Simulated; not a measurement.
# Ca8O7, PBE: a self-consistent calculation at fixed positions

Program: an electronic-structure code (development build), plane waves with its own PAW datasets. The cell is a crystal's, with a point defect. It was generated, and needn't be a real material.

## Input

Lengths are in Å, energies in eV and positions fractional. Keys for the starting density, mixing and convergence are left out.

```yaml
crystal:
  lattice:
    - [0.0, 4.81420842, 4.81420842]
    - [4.81420842, 0.0, 4.81420842]
    - [4.81420842, 4.81420842, 0.0]
  atoms:
    - { symbol: Ca, position: [0.0, 0.0, 0.0] }
    - { symbol: Ca, position: [0.012962798, 0.012962798, 0.487037202], spin: 0.1667 }
    - { symbol: Ca, position: [0.012962798, 0.487037202, 0.012962798], spin: 0.1667 }
    - { symbol: Ca, position: [0.012962798, 0.487037202, 0.487037202], spin: 0.1667 }
    - { symbol: Ca, position: [0.487037202, 0.012962798, 0.012962798], spin: 0.1667 }
    - { symbol: Ca, position: [0.487037202, 0.012962798, 0.487037202], spin: 0.1667 }
    - { symbol: Ca, position: [0.487037202, 0.487037202, 0.012962798], spin: 0.1667 }
    - { symbol: Ca, position: [0.5, 0.5, 0.5] }
    - { symbol: O, position: [0.25, 0.25, 0.25] }
    - { symbol: O, position: [0.25, 0.25, 0.75] }
    - { symbol: O, position: [0.25, 0.75, 0.25] }
    - { symbol: O, position: [0.25, 0.75, 0.75] }
    - { symbol: O, position: [0.75, 0.25, 0.25] }
    - { symbol: O, position: [0.75, 0.25, 0.75] }
    - { symbol: O, position: [0.75, 0.75, 0.25] }
kpoints:
  mp_grid: { grid: [3, 3, 3], shift: [0.0, 0.0, 0.0] }
magnetization:
  spin_polarized: true
scf:
  occupations: { method: fermi_dirac }
hamiltonian:
  pseudopotentials: { kind: paw }
  xc: pbe
basis:
  ecutwfc: 420
total_charge: 1
```

## Result

- Free energy: -18540.1330 eV per cell, -1236.0089 eV per atom (its zero depends on the PAW datasets)
- Energy extrapolated to zero smearing: -18540.1300 eV per cell
- Valence electrons: 121
- k-points at the start of the run: 4
- Spin: collinear
- Total spin moment of the cell: about 1.0 μB

Electrons near each atom are the smooth valence density's integral over a sphere (radii in Å: Ca 1.40, O 0.95). The spheres may overlap, only waves up to 11 Å⁻¹ are summed, and the values aren't ionic charges. The spin moments are the program's own, from other spheres that don't overlap.

| Atom | Electrons | Spin moment, μB |
|---|---|---|
| Ca 1 | 8.63 | 0.00 |
| Ca 2 | 8.63 | 0.02 |
| Ca 3 | 8.63 | 0.02 |
| Ca 4 | 8.63 | 0.02 |
| Ca 5 | 8.63 | 0.02 |
| Ca 6 | 8.63 | 0.02 |
| Ca 7 | 8.63 | 0.02 |
| Ca 8 | 8.63 | 0.00 |
| O 9 | 5.74 | 0.01 |
| O 10 | 5.64 | 0.01 |
| O 11 | 5.64 | 0.01 |
| O 12 | 5.64 | 0.01 |
| O 13 | 5.64 | 0.01 |
| O 14 | 5.64 | 0.01 |
| O 15 | 5.64 | 0.01 |

Long-wave Fourier components of the smooth valence density, as its integral over the cell times exp(-iG·r), in electrons:

| h k l | d, Å | Re | Im |
|---|---|---|---|
| 0 0 1 | 5.559 | 0.00 | -9.58 |
| 0 1 0 | 5.559 | 0.00 | -9.58 |
| 1 0 0 | 5.559 | 0.00 | -9.58 |
| 1 1 1 | 5.559 | 0.00 | 9.58 |
| 0 1 1 | 4.814 | 5.46 | 0.00 |
| 1 0 1 | 4.814 | 5.46 | 0.00 |
| 1 1 0 | 4.814 | 5.46 | 0.00 |
| 0 1 -1 | 3.404 | -4.56 | 0.00 |
| 1 0 -1 | 3.404 | -4.56 | 0.00 |
| 1 1 2 | 3.404 | -4.56 | 0.00 |
| 1 2 1 | 3.404 | -4.56 | 0.00 |
| 1 -1 0 | 3.404 | -4.56 | 0.00 |
| 2 1 1 | 3.404 | -4.56 | 0.00 |
| 1 1 -1 | 2.903 | 0.00 | -3.59 |

This state isn't known to be the ground state.
